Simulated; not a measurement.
# SnF6Mn, PBEsol with spin-orbit coupling: a self-consistent calculation at fixed positions

Program: an electronic-structure code (development build), plane waves with its own PAW datasets. The cell is a crystal's, with a point defect. It was generated, and needn't be a real material.

## Input

Lengths are in Å, energies in eV and positions fractional. Keys for the starting density, mixing and convergence are left out.

```yaml
crystal:
  lattice:
    - [2.686678, 4.578598, -0.010407]
    - [-2.822218, 4.656853, -0.077089]
    - [0.103259, -3.122482, 4.709492]
  atoms:
    - { symbol: Sn, position: [0.015298, 0.997914, 0.010144] }
    - { symbol: F, position: [0.520022, 0.497339, 0.511775] }
    - { symbol: F, position: [0.429654, 0.819578, 0.276086] }
    - { symbol: F, position: [0.000566, 0.429701, 0.240165] }
    - { symbol: F, position: [0.808472, 0.008653, 0.248545] }
    - { symbol: F, position: [0.579307, 0.178303, 0.744305] }
    - { symbol: F, position: [0.955998, 0.590403, 0.742005] }
    - { symbol: Mn, position: [0.194071, 0.984053, 0.740347], spin: 4.5, spin_axis: [0.01827, -0.5525, 0.83331] }
kpoints:
  mp_grid: { grid: [4, 4, 4], shift: [0.0, 0.0, 0.0] }
magnetization:
  noncollinear: true
  spin_orbit: true
scf:
  occupations: { method: fermi_dirac, width: 0.0238 }
hamiltonian:
  pseudopotentials: { kind: paw_fr }
  xc: pbesol
basis:
  ecutwfc: 420
```

## Result

- Free energy: -14615.1483 eV per cell, -1826.8935 eV per atom (its zero depends on the PAW datasets)
- Energy extrapolated to zero smearing: -14615.1469 eV per cell
- Valence electrons: 71
- k-points at the start of the run: 64
- Spin: spinor wavefunctions
- Total spin moment of the cell: about (0.1, 3.1, 3.9) μB

Electrons near each atom are the smooth valence density's integral over a sphere (radii in Å: Sn 1.40, F 0.96, Mn 1.40). The spheres may overlap, only waves up to 11 Å⁻¹ are summed, and the values aren't ionic charges. The spin moments are the program's own, under a smooth weight round each atom that overlaps its neighbours', so an atom can show some of a neighbour's spin and they needn't add up to the total.

| Atom | Electrons | Spin moment (x, y, z), μB |
|---|---|---|
| Sn 1 | 12.76 | 0.00, 0.06, 0.07 |
| F 2 | 6.43 | 0.00, 0.29, 0.35 |
| F 3 | 6.58 | 0.00, 0.00, 0.00 |
| F 4 | 6.60 | 0.00, 0.02, 0.02 |
| F 5 | 6.63 | 0.00, 0.02, 0.03 |
| F 6 | 6.59 | 0.00, 0.01, 0.02 |
| F 7 | 6.59 | 0.00, 0.07, 0.09 |
| Mn 8 | 13.85 | 0.07, 2.42, 3.10 |

Long-wave Fourier components of the smooth valence density, as its integral over the cell times exp(-iG·r), in electrons:

| h k l | d, Å | Re | Im |
|---|---|---|---|
| 0 0 1 | 4.679 | 2.38 | 5.71 |
| 0 1 0 | 4.491 | 16.8 | 1.68 |
| 1 0 0 | 4.447 | 11.5 | -3.65 |
| 1 1 -1 | 4.409 | 4.14 | -1.54 |
| 0 1 -1 | 4.013 | 11.0 | -5.77 |
| 1 0 -1 | 3.868 | 7.30 | -1.42 |
| 1 1 0 | 3.824 | 12.1 | -7.08 |
| 1 0 1 | 2.821 | 21.6 | -0.01 |
| 1 1 -2 | 2.818 | 14.7 | 4.19 |
| 0 1 1 | 2.790 | 14.7 | 3.48 |
| 1 -1 0 | 2.753 | 0.31 | -7.49 |
| 1 2 -1 | 2.719 | -5.17 | -2.02 |
| 2 1 -1 | 2.654 | -4.20 | 1.86 |
| 0 1 -2 | 2.455 | -5.95 | -1.30 |

This state isn't known to be the ground state.
